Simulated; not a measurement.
# Cd4Sn4Na8S16, a composed functional: a self-consistent calculation at fixed positions

Program: an electronic-structure code (development build), plane waves with its own PAW datasets. The cell is disordered. It was generated, and needn't be a real material.

## Input

Lengths are in Å, energies in eV and positions fractional. Keys for the starting density, mixing and convergence are left out.

```yaml
crystal:
  lattice:
    - [7.73264, 1.95071, 0.310836]
    - [-6.016247, 9.33536, 0.493019]
    - [-0.062933, 0.945271, 9.88223]
  atoms:
    - { symbol: Cd, position: [0.355307, 0.052381, 0.842278] }
    - { symbol: Cd, position: [0.072193, 0.478952, 0.787283] }
    - { symbol: Cd, position: [0.855383, 0.658671, 0.689634] }
    - { symbol: Cd, position: [0.119862, 0.232824, 0.692615] }
    - { symbol: Sn, position: [0.709492, 0.373305, 0.966918] }
    - { symbol: Sn, position: [0.416978, 0.725846, 0.702154] }
    - { symbol: Sn, position: [0.340634, 0.559835, 0.088863] }
    - { symbol: Sn, position: [0.324688, 0.822502, 0.422765] }
    - { symbol: Na, position: [0.860327, 0.169724, 0.134981] }
    - { symbol: Na, position: [0.882868, 0.613586, 0.126375] }
    - { symbol: Na, position: [0.251921, 0.341322, 0.368219] }
    - { symbol: Na, position: [0.200189, 0.051819, 0.266475] }
    - { symbol: Na, position: [0.560928, 0.632313, 0.360343] }
    - { symbol: Na, position: [0.097298, 0.954739, 0.608578] }
    - { symbol: Na, position: [0.759453, 0.937952, 0.406072] }
    - { symbol: Na, position: [0.281213, 0.283064, 0.98488] }
    - { symbol: S, position: [0.765146, 0.237365, 0.754312] }
    - { symbol: S, position: [0.566147, 0.266364, 0.558884] }
    - { symbol: S, position: [0.154163, 0.591687, 0.324344] }
    - { symbol: S, position: [0.954263, 0.724496, 0.395849] }
    - { symbol: S, position: [0.760459, 0.778158, 0.910428] }
    - { symbol: S, position: [0.446039, 0.445939, 0.625264] }
    - { symbol: S, position: [0.495657, 0.020739, 0.570762] }
    - { symbol: S, position: [0.724627, 0.942494, 0.70479] }
    - { symbol: S, position: [0.676672, 0.022448, 0.92746] }
    - { symbol: S, position: [0.48157, 0.951257, 0.159063] }
    - { symbol: S, position: [0.570317, 0.262518, 0.289937] }
    - { symbol: S, position: [0.830459, 0.48111, 0.504942] }
    - { symbol: S, position: [0.971232, 0.901029, 0.075861] }
    - { symbol: S, position: [0.844611, 0.19387, 0.509632] }
    - { symbol: S, position: [0.907496, 0.378957, 0.302255] }
    - { symbol: S, position: [0.529692, 0.537282, 0.851188] }
kpoints:
  mp_grid: { grid: [3, 2, 2], shift: [0.5, 0.0, 0.0] }
magnetization:
  spin_polarized: false
scf:
  occupations: { method: fermi_dirac }
  lower_state_search: "off"
hamiltonian:
  pseudopotentials: { kind: paw }
  xc: { exchange: { pbe: 0.6, b88: 0.4 }, correlation: pbe }
basis:
  ecutwfc: 420
```

## Result

- Free energy: -83525.5871 eV per cell, -2610.1746 eV per atom (its zero depends on the PAW datasets)
- Energy extrapolated to zero smearing: -83525.2802 eV per cell
- Valence electrons: 304
- k-points at the start of the run: 8
- Spin: not polarised

Electrons near each atom are the smooth valence density's integral over a sphere (radii in Å: Cd 1.40, Sn 1.40, Na 1.40, S 1.32). The spheres may overlap, only waves up to 11 Å⁻¹ are summed, and the values aren't ionic charges.

| Atom | Electrons |
|---|---|
| Cd 1 | 18.53 |
| Cd 2 | 18.60 |
| Cd 3 | 18.57 |
| Cd 4 | 18.59 |
| Sn 5 | 12.05 |
| Sn 6 | 12.03 |
| Sn 7 | 12.03 |
| Sn 8 | 12.11 |
| Na 9 | 8.20 |
| Na 10 | 8.19 |
| Na 11 | 8.22 |
| Na 12 | 8.21 |
| Na 13 | 8.18 |
| Na 14 | 8.22 |
| Na 15 | 8.21 |
| Na 16 | 8.23 |
| S 17 | 5.08 |
| S 18 | 5.01 |
| S 19 | 5.15 |
| S 20 | 5.12 |
| S 21 | 4.98 |
| S 22 | 5.06 |
| S 23 | 5.13 |
| S 24 | 5.07 |
| S 25 | 5.00 |
| S 26 | 5.06 |
| S 27 | 5.04 |
| S 28 | 5.04 |
| S 29 | 5.00 |
| S 30 | 5.08 |
| S 31 | 5.06 |
| S 32 | 5.17 |

Long-wave Fourier components of the smooth valence density, as the integral over the cell of the density times exp(-iG·r), in electrons:

| h k l | d, Å | Re | Im |
|---|---|---|---|
| 0 1 0 | 10.417 | -14.4 | -7.15 |
| 0 0 1 | 9.795 | -11.9 | 43.1 |
| 0 1 1 | 7.754 | -2.13 | -21.7 |
| 1 0 0 | 7.529 | 6.15 | -9.30 |
| 1 -1 0 | 7.352 | -5.87 | -0.45 |
| 0 1 -1 | 6.645 | -18.0 | -12.7 |
| 1 0 1 | 6.288 | -4.29 | 11.7 |
| 1 -1 -1 | 5.903 | -3.57 | -5.60 |
| 1 -1 1 | 5.857 | 3.33 | -2.81 |
| 1 0 -1 | 5.694 | -10.8 | -5.82 |
| 1 1 0 | 5.329 | -29.2 | -18.2 |
| 0 2 0 | 5.209 | 7.19 | -15.0 |
| 1 -2 0 | 5.144 | -7.61 | -8.90 |
| 1 1 1 | 5.009 | 11.2 | -27.9 |

This state isn't known to be the ground state.
